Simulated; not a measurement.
# Pt4Se6Hg2, PBE with spin-orbit coupling: a self-consistent calculation at fixed positions

Program: an electronic-structure code (development build), plane waves with its own PAW datasets. The cell is a crystal's, with a point defect. It was generated, and needn't be a real material.

## Input

Lengths are in Å, energies in eV and positions fractional. Keys for the starting density, mixing and convergence are left out.

```yaml
crystal:
  lattice:
    - [7.21521, 0.092082, 0.048968]
    - [0.092082, 7.42248, 0.089611]
    - [0.035291, 0.064583, 5.354976]
  atoms:
    - { symbol: Pt, position: [0.996465, 0.999367, 0.991596] }
    - { symbol: Pt, position: [0.499525, 0.983168, 0.98377] }
    - { symbol: Se, position: [0.999131, 0.495722, 0.001527] }
    - { symbol: Pt, position: [0.498605, 0.505051, 0.999753] }
    - { symbol: Hg, position: [0.321374, 0.659187, 0.347179] }
    - { symbol: Hg, position: [0.666749, 0.324924, 0.6517] }
    - { symbol: Se, position: [0.826358, 0.191116, 0.238574] }
    - { symbol: Se, position: [0.809401, 0.639439, 0.25095] }
    - { symbol: Pt, position: [0.354637, 0.182713, 0.253237] }
    - { symbol: Se, position: [0.178302, 0.829677, 0.744534] }
    - { symbol: Se, position: [0.628602, 0.810504, 0.740072] }
    - { symbol: Se, position: [0.191764, 0.370055, 0.776076] }
kpoints:
  mp_grid: { grid: [3, 3, 4], shift: [0.0, 0.5, 0.0] }
magnetization:
  noncollinear: true
  spin_orbit: true
scf:
  occupations: { method: fermi_dirac }
hamiltonian:
  pseudopotentials: { kind: paw_fr }
  xc: pbe
basis:
  ecutwfc: 420
```

## Result

- Free energy: -110744.5229 eV per cell, -9228.7102 eV per atom (its zero depends on the PAW datasets)
- Energy extrapolated to zero smearing: -110744.3587 eV per cell
- Valence electrons: 208
- k-points at the start of the run: 19
- Spin: spinor wavefunctions, with every site's spin moment under 0.01 μB

Electrons near each atom are the smooth valence density's integral over a sphere (radii in Å: Pt 1.40, Se 1.40, Hg 1.40). The spheres may overlap, only waves up to 11 Å⁻¹ are summed, and the values aren't ionic charges.

| Atom | Electrons |
|---|---|
| Pt 1 | 17.02 |
| Pt 2 | 17.35 |
| Se 3 | 15.54 |
| Pt 4 | 16.84 |
| Hg 5 | 18.60 |
| Hg 6 | 18.54 |
| Se 7 | 15.02 |
| Se 8 | 15.00 |
| Pt 9 | 16.82 |
| Se 10 | 15.09 |
| Se 11 | 15.44 |
| Se 12 | 15.17 |

Long-wave Fourier components of the smooth valence density, as the integral over the cell of the density times exp(-iG·r), in electrons:

| h k l | d, Å | Re | Im |
|---|---|---|---|
| 0 1 0 | 7.419 | -11.5 | -0.46 |
| 1 0 0 | 7.213 | -14.9 | -2.87 |
| 0 0 1 | 5.354 | 41.3 | 0.67 |
| 1 1 0 | 5.237 | 9.22 | -2.11 |
| 1 -1 0 | 5.109 | -8.24 | 1.62 |
| 0 1 1 | 4.391 | 1.25 | 2.37 |
| 1 0 1 | 4.326 | 13.4 | -3.33 |
| 0 1 -1 | 4.293 | 14.8 | -4.80 |
| 1 0 -1 | 4.272 | 4.94 | 1.81 |
| 1 1 1 | 3.794 | -17.0 | -1.01 |
| 0 2 0 | 3.710 | -0.13 | 2.18 |
| 1 -1 -1 | 3.709 | 14.5 | 6.08 |
| 1 1 -1 | 3.696 | -15.6 | -3.41 |
| 1 -1 1 | 3.682 | 4.76 | 3.27 |

This state isn't known to be the ground state.
